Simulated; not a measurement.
# Sc2Si2Sm2, PBE +U: a self-consistent calculation at fixed positions

Program: an electronic-structure code (development build), plane waves with its own PAW datasets. The cell is strained, with displaced atoms. It was generated, and needn't be a real material.

## Input

Lengths are in Å, energies in eV and positions fractional. Keys for the starting density, mixing and convergence are left out.

```yaml
crystal:
  lattice:
    - [-0.007595, 4.319161, 0.004748]
    - [4.305687, -0.007595, 0.011869]
    - [2.127344, 2.147101, -7.905358]
  atoms:
    - { symbol: Sc, position: [0.508111, 0.031291, 0.996853] }
    - { symbol: Sc, position: [0.967342, 0.508714, 0.005746] }
    - { symbol: Si, position: [0.093714, 0.11295, 0.76546] }
    - { symbol: Si, position: [0.849714, 0.85548, 0.227977] }
    - { symbol: Sm, position: [0.325563, 0.35138, 0.343255], spin: 5.0 }
    - { symbol: Sm, position: [0.663169, 0.69209, 0.651776], spin: -5.0 }
kpoints:
  mp_grid: { grid: [4, 4, 3], shift: [0.5, 0.0, 0.5] }
magnetization:
  spin_polarized: true
scf:
  occupations: { method: fermi_dirac, width: 0.0134 }
hamiltonian:
  pseudopotentials: { kind: paw }
  xc: pbe
  hubbard:
    projectors: all-electron-ortho-atomic
    sites: [{ species: Sm, l: f, u: 6.33, j: 0.63 }]
basis:
  ecutwfc: 420
```

## Result

- Free energy: -22033.8906 eV per cell, -3672.3151 eV per atom (its zero depends on the PAW datasets)
- Energy extrapolated to zero smearing: -22033.8906 eV per cell
- Valence electrons: 62
- k-points at the start of the run: 24
- Spin: collinear
- Total spin moment of the cell: about 0.0 μB

Electrons near each atom are the smooth valence density's integral over a sphere (radii in Å: Sc 1.40, Si 1.40, Sm 1.40). The spheres may overlap, only waves up to 11 Å⁻¹ are summed, and the values aren't ionic charges. The spin moments are the program's own, from other spheres that don't overlap.

| Atom | Electrons | Spin moment, μB |
|---|---|---|
| Sc 1 | 9.62 | 0.00 |
| Sc 2 | 9.63 | 0.00 |
| Si 3 | 3.32 | 0.03 |
| Si 4 | 3.38 | -0.03 |
| Sm 5 | 13.85 | 5.82 |
| Sm 6 | 13.83 | -5.86 |

Long-wave Fourier components of the smooth valence density, as its integral over the cell times exp(-iG·r), in electrons:

| h k l | d, Å | Re | Im |
|---|---|---|---|
| 0 0 1 | 7.914 | 4.53 | -0.40 |
| 1 0 0 | 4.169 | -8.14 | 2.25 |
| 1 0 1 | 4.164 | -6.83 | 1.79 |
| 0 1 0 | 4.160 | -7.92 | 0.71 |
| 0 1 1 | 4.149 | -6.76 | 1.03 |
| 0 0 2 | 3.957 | 3.39 | -0.68 |
| 1 0 -1 | 3.346 | 17.3 | 2.24 |
| 0 1 -1 | 3.345 | 17.0 | -4.41 |
| 1 0 2 | 3.338 | 17.5 | 1.91 |
| 0 1 2 | 3.327 | 17.5 | -2.42 |
| 1 -1 0 | 3.055 | 7.67 | 0.72 |
| 1 1 1 | 3.044 | 7.60 | -0.06 |
| 1 -1 1 | 2.852 | -21.2 | -4.11 |
| 1 -1 -1 | 2.848 | -20.7 | -3.92 |

This state isn't known to be the ground state. An open f shell has many self-consistent states, and a run often ends in a higher one.
